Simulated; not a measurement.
# Cd2O2Cl2H2, Hartree-Fock: a self-consistent calculation at fixed positions

Program: an electronic-structure code (development build), plane waves with its own PAW datasets. The cell matches entry 1520991 of the Crystallography Open Database, at 1.045 times its volume per atom.

## Input

Lengths are in Å, energies in eV and positions fractional. Keys for the starting density, mixing and convergence are left out.

```yaml
crystal:
  lattice:
    - [3.718584, 0.0, 0.0]
    - [-1.859292, 3.220388, 0.0]
    - [0.0, 0.0, 10.38064]
  atoms:
    - { symbol: Cd, position: [0.3333, 0.6667, 0.00791] }
    - { symbol: Cd, position: [0.6666, 0.3333, 0.50791] }
    - { symbol: O, position: [0.0, 0.0, 0.0892] }
    - { symbol: O, position: [0.0, 0.0, 0.5892] }
    - { symbol: Cl, position: [0.3333, 0.6667, 0.3433] }
    - { symbol: Cl, position: [0.6666, 0.3333, 0.8433] }
    - { symbol: H, position: [0.0, 0.0, 0.18] }
    - { symbol: H, position: [0.0, 0.0, 0.68] }
kpoints:
  mp_grid: { grid: [3, 3, 1], shift: [0, 0, 0] }
magnetization:
  spin_polarized: false
scf:
  occupations: { method: cold, width: 0.1985 }
hamiltonian:
  pseudopotentials: { kind: paw }
  xc: hf
basis:
  ecutwfc: 420
```

## Result

The hybrid ran on the mesh above. Its free energy and density were then corrected to a 6×6×2 mesh, by adding the change that a PBE run showed between the two meshes.

- Free energy: -19679.3338 eV per cell, -2459.9167 eV per atom (its zero depends on the PAW datasets)
- Valence electrons: 68
- k-points at the start of the run: 4
- Spin: not polarised

Electrons near each atom are the smooth valence density's integral over a sphere (radii in Å: Cd 1.40, O 0.95, Cl 1.28, H 0.66). The spheres may overlap, only waves up to 11 Å⁻¹ are summed, and the values aren't ionic charges.

| Atom | Electrons |
|---|---|
| Cd 1 | 18.46 |
| Cd 2 | 18.46 |
| O 3 | 5.95 |
| O 4 | 5.95 |
| Cl 5 | 6.30 |
| Cl 6 | 6.30 |
| H 7 | 1.13 |
| H 8 | 1.13 |

Long-wave Fourier components of the smooth valence density, as its integral over the cell times exp(-iG·r), in electrons:

| h k l | d, Å | Re | Im |
|---|---|---|---|
| 0 0 2 | 5.190 | 33.4 | -4.18 |
| 1 0 0 | 3.220 | -7.28 | -0.01 |
| 1 -1 0 | 3.220 | -7.28 | -0.01 |
| 0 1 0 | 3.220 | -7.27 | 0.00 |
| 1 0 1 | 3.076 | -6.46 | -20.1 |
| 1 0 -1 | 3.076 | 6.47 | -20.1 |
| 1 -1 1 | 3.076 | 6.46 | 20.1 |
| 1 -1 -1 | 3.076 | -6.47 | 20.1 |
| 0 1 1 | 3.076 | 6.46 | 20.1 |
| 0 1 -1 | 3.076 | -6.46 | 20.1 |
| 1 0 2 | 2.736 | -8.22 | -10.1 |
| 1 0 -2 | 2.736 | -8.22 | 10.1 |
| 1 -1 2 | 2.736 | -8.22 | -10.1 |
| 1 -1 -2 | 2.736 | -8.22 | 10.1 |

This state isn't known to be the ground state.
